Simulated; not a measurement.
# Fe4O8Ag4, a composed functional: a self-consistent calculation at fixed positions

Program: an electronic-structure code (development build), plane waves with its own PAW datasets. The cell is a slab in vacuum. It was generated, and needn't be a real material.

## Input

Lengths are in Å, energies in eV and positions fractional. Keys for the starting density, mixing and convergence are left out.

```yaml
crystal:
  lattice:
    - [3.092643, 0.0, 0.0]
    - [-0.154618, -12.782304, 0.0]
    - [0.0, 0.0, 15.931321]
  atoms:
    - { symbol: Fe, position: [0.61617, 0.00212, 0.14268] }
    - { symbol: Fe, position: [0.131401, 0.992546, 0.301782] }
    - { symbol: Fe, position: [0.601732, 0.501146, 0.141962] }
    - { symbol: Fe, position: [0.116721, 0.509078, 0.303724] }
    - { symbol: O, position: [0.572166, 0.105292, 0.017853] }
    - { symbol: O, position: [0.166316, 0.083295, 0.189375] }
    - { symbol: O, position: [0.086781, 0.588327, 0.079402] }
    - { symbol: O, position: [0.594138, 0.580371, 0.270843] }
    - { symbol: O, position: [0.553609, 0.411256, 0.029698] }
    - { symbol: O, position: [0.086698, 0.431832, 0.189681] }
    - { symbol: O, position: [0.1611, 0.896023, 0.080263] }
    - { symbol: O, position: [0.654239, 0.94785, 0.240138] }
    - { symbol: Ag, position: [0.598086, 0.268746, 0.007637] }
    - { symbol: Ag, position: [0.144407, 0.243297, 0.197986] }
    - { symbol: Ag, position: [0.081845, 0.75975, 0.069624] }
    - { symbol: Ag, position: [0.581167, 0.763569, 0.252721] }
kpoints:
  mp_grid: { grid: [6, 2, 1], shift: [0.0, 0.5, 0.0] }
magnetization:
  spin_polarized: false
scf:
  occupations: { method: gaussian, width: 0.0837 }
  lower_state_search: "off"
hamiltonian:
  pseudopotentials: { kind: paw }
  xc: { exchange: r2scan, correlation: pbesol }
basis:
  ecutwfc: 500
```

## Result

- Free energy: -52942.6144 eV per cell, -3308.9134 eV per atom (its zero depends on the PAW datasets)
- Energy extrapolated to zero smearing: -52942.5831 eV per cell
- Valence electrons: 188
- k-points at the start of the run: 6
- Spin: not polarised

Electrons near each atom are the smooth valence density's integral over a sphere (radii in Å: Fe 1.40, O 0.95, Ag 1.40). The spheres may overlap, only waves up to 11 Å⁻¹ are summed, and the values aren't ionic charges.

| Atom | Electrons |
|---|---|
| Fe 1 | 16.19 |
| Fe 2 | 15.65 |
| Fe 3 | 15.69 |
| Fe 4 | 15.86 |
| O 5 | 5.36 |
| O 6 | 5.67 |
| O 7 | 5.48 |
| O 8 | 5.69 |
| O 9 | 5.51 |
| O 10 | 5.65 |
| O 11 | 5.66 |
| O 12 | 5.81 |
| Ag 13 | 18.22 |
| Ag 14 | 17.94 |
| Ag 15 | 18.41 |
| Ag 16 | 17.83 |

Long-wave Fourier components of the smooth valence density, as its integral over the cell times exp(-iG·r), in electrons:

| h k l | d, Å | Re | Im |
|---|---|---|---|
| 0 0 1 | 15.931 | 77.2 | -130 |
| 0 1 0 | 12.782 | 0.80 | 0.86 |
| 0 1 1 | 9.970 | 10.7 | -13.7 |
| 0 1 -1 | 9.970 | -11.5 | -8.94 |
| 0 0 2 | 7.966 | -35.4 | -56.9 |
| 0 1 2 | 6.760 | -5.46 | -16.3 |
| 0 1 -2 | 6.760 | -3.40 | -12.2 |
| 0 2 0 | 6.391 | 12.7 | 4.55 |
| 0 2 1 | 5.932 | -17.5 | -19.3 |
| 0 2 -1 | 5.932 | -18.5 | 30.2 |
| 0 0 3 | 5.310 | 7.71 | 9.77 |
| 0 2 2 | 4.985 | -27.8 | 9.34 |
| 0 2 -2 | 4.985 | -33.4 | 0.29 |
| 0 1 3 | 4.904 | 1.76 | 7.36 |

This state isn't known to be the ground state.
